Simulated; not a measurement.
# F6MgPd, PBE: a self-consistent calculation at fixed positions

Program: an electronic-structure code (development build), plane waves with its own PAW datasets. The cell is a slab in vacuum. It was generated, and needn't be a real material.

## Input

Lengths are in Å, energies in eV and positions fractional. Keys for the starting density, mixing and convergence are left out.

```yaml
crystal:
  lattice:
    - [5.029976, 0.0, 0.0]
    - [-2.490133, -4.723151, 0.0]
    - [0.0, 0.0, 17.14374]
  atoms:
    - { symbol: F, position: [0.600536, 0.534197, 0.224771] }
    - { symbol: F, position: [0.109759, 0.622857, 0.141433] }
    - { symbol: F, position: [0.70634, 0.714863, 0.051798] }
    - { symbol: F, position: [0.029207, 0.032064, 0.165313] }
    - { symbol: F, position: [0.13203, 0.224578, 0.018435] }
    - { symbol: F, position: [0.537017, 0.12243, 0.091535] }
    - { symbol: Mg, position: [0.800251, 0.294337, 0.19574] }
    - { symbol: Pd, position: [0.117851, 0.911922, 0.07828], spin: 1.0 }
kpoints:
  mp_grid: { grid: [4, 4, 1], shift: [0.0, 0.5, 0.0] }
magnetization:
  spin_polarized: true
scf:
  occupations: { method: cold, width: 0.0421 }
hamiltonian:
  pseudopotentials: { kind: paw }
  xc: pbe
basis:
  ecutwfc: 420
```

## Result

- Free energy: -13742.7590 eV per cell, -1717.8449 eV per atom (its zero depends on the PAW datasets)
- Energy extrapolated to zero smearing: -13742.7590 eV per cell
- Valence electrons: 70
- k-points at the start of the run: 8
- Spin: collinear, with every site's spin moment under 0.01 μB

Electrons near each atom are the smooth valence density's integral over a sphere (radii in Å: F 0.96, Mg 1.40, Pd 1.40). The spheres may overlap, only waves up to 11 Å⁻¹ are summed, and the values aren't ionic charges.

| Atom | Electrons |
|---|---|
| F 1 | 6.64 |
| F 2 | 6.76 |
| F 3 | 6.63 |
| F 4 | 6.75 |
| F 5 | 6.61 |
| F 6 | 6.71 |
| Mg 7 | 8.99 |
| Pd 8 | 18.25 |

Long-wave Fourier components of the smooth valence density, as its integral over the cell times exp(-iG·r), in electrons:

| h k l | d, Å | Re | Im |
|---|---|---|---|
| 0 0 1 | 17.144 | 47.3 | -42.6 |
| 0 0 2 | 8.572 | 5.79 | -46.5 |
| 0 0 3 | 5.715 | -12.5 | -22.4 |
| 0 1 0 | 4.723 | 9.28 | -0.13 |
| 0 1 1 | 4.553 | 11.6 | 1.04 |
| 0 1 -1 | 4.553 | 13.7 | 3.32 |
| 1 0 0 | 4.449 | 14.9 | -0.30 |
| 1 -1 0 | 4.430 | 8.20 | -15.8 |
| 1 0 1 | 4.307 | 17.1 | -13.4 |
| 1 0 -1 | 4.307 | 8.17 | 1.84 |
| 1 -1 1 | 4.289 | -2.76 | -11.7 |
| 1 -1 -1 | 4.289 | 17.8 | -10.7 |
| 0 0 4 | 4.286 | -4.74 | -6.93 |
| 0 1 2 | 4.137 | 16.9 | -5.62 |

This state isn't known to be the ground state.
